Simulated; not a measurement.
# Re4Sb4, a composed functional: a self-consistent calculation at fixed positions

Program: an electronic-structure code (development build), plane waves with its own PAW datasets. The cell is a known structure type with other elements put in, at an estimated volume. It was generated, and needn't be a real material.

## Input

Lengths are in Å, energies in eV and positions fractional. Keys for the starting density, mixing and convergence are left out.

```yaml
crystal:
  lattice:
    - [5.35322025, 0.0, 0.0]
    - [0.0, 5.35322025, 0.0]
    - [0.0, 0.0, 5.35322025]
  atoms:
    - { symbol: Re, position: [0.14, 0.14, 0.14] }
    - { symbol: Re, position: [0.36, 0.86, 0.64] }
    - { symbol: Re, position: [0.64, 0.36, 0.86] }
    - { symbol: Re, position: [0.86, 0.64, 0.36] }
    - { symbol: Sb, position: [0.84, 0.84, 0.84] }
    - { symbol: Sb, position: [0.66, 0.16, 0.34] }
    - { symbol: Sb, position: [0.34, 0.66, 0.16] }
    - { symbol: Sb, position: [0.16, 0.34, 0.66] }
kpoints:
  mp_grid: { grid: [4, 4, 4], shift: [0.5, 0.5, 0.5] }
magnetization:
  spin_polarized: false
scf:
  occupations: { method: cold, width: 0.1092 }
  lower_state_search: "off"
hamiltonian:
  pseudopotentials: { kind: paw }
  xc: { exchange: { rpw86: 0.75, pbe: 0.25 }, correlation: lda }
basis:
  ecutwfc: 420
```

## Result

- Free energy: -70357.2574 eV per cell, -8794.6572 eV per atom (its zero depends on the PAW datasets)
- Energy extrapolated to zero smearing: -70357.2587 eV per cell
- Valence electrons: 120
- k-points at the start of the run: 4
- Spin: not polarised

Electrons near each atom are the smooth valence density's integral over a sphere (radii in Å: Re 1.40, Sb 1.40). The spheres may overlap, only waves up to 11 Å⁻¹ are summed, and the values aren't ionic charges.

| Atom | Electrons |
|---|---|
| Re 1 | 13.59 |
| Re 2 | 13.59 |
| Re 3 | 13.59 |
| Re 4 | 13.59 |
| Sb 5 | 13.33 |
| Sb 6 | 13.33 |
| Sb 7 | 13.33 |
| Sb 8 | 13.33 |

Long-wave Fourier components of the smooth valence density, as its integral over the cell times exp(-iG·r), in electrons:

| h k l | d, Å | Re | Im |
|---|---|---|---|
| 0 1 1 | 3.785 | 0.00 | -1.10 |
| 0 1 -1 | 3.785 | 0.00 | -1.10 |
| 1 0 1 | 3.785 | 0.00 | -1.10 |
| 1 0 -1 | 3.785 | 0.00 | 1.10 |
| 1 1 0 | 3.785 | 0.00 | -1.10 |
| 1 -1 0 | 3.785 | 0.00 | -1.10 |
| 1 1 1 | 3.091 | 14.4 | -6.39 |
| 1 1 -1 | 3.091 | 14.4 | 6.39 |
| 1 -1 1 | 3.091 | 14.4 | 6.39 |
| 1 -1 -1 | 3.091 | 14.4 | -6.39 |
| 0 0 2 | 2.677 | -19.1 | 0.00 |
| 0 2 0 | 2.677 | -19.1 | 0.00 |
| 2 0 0 | 2.677 | -19.1 | 0.00 |
| 0 1 2 | 2.394 | 0.00 | -1.48 |

This state isn't known to be the ground state.
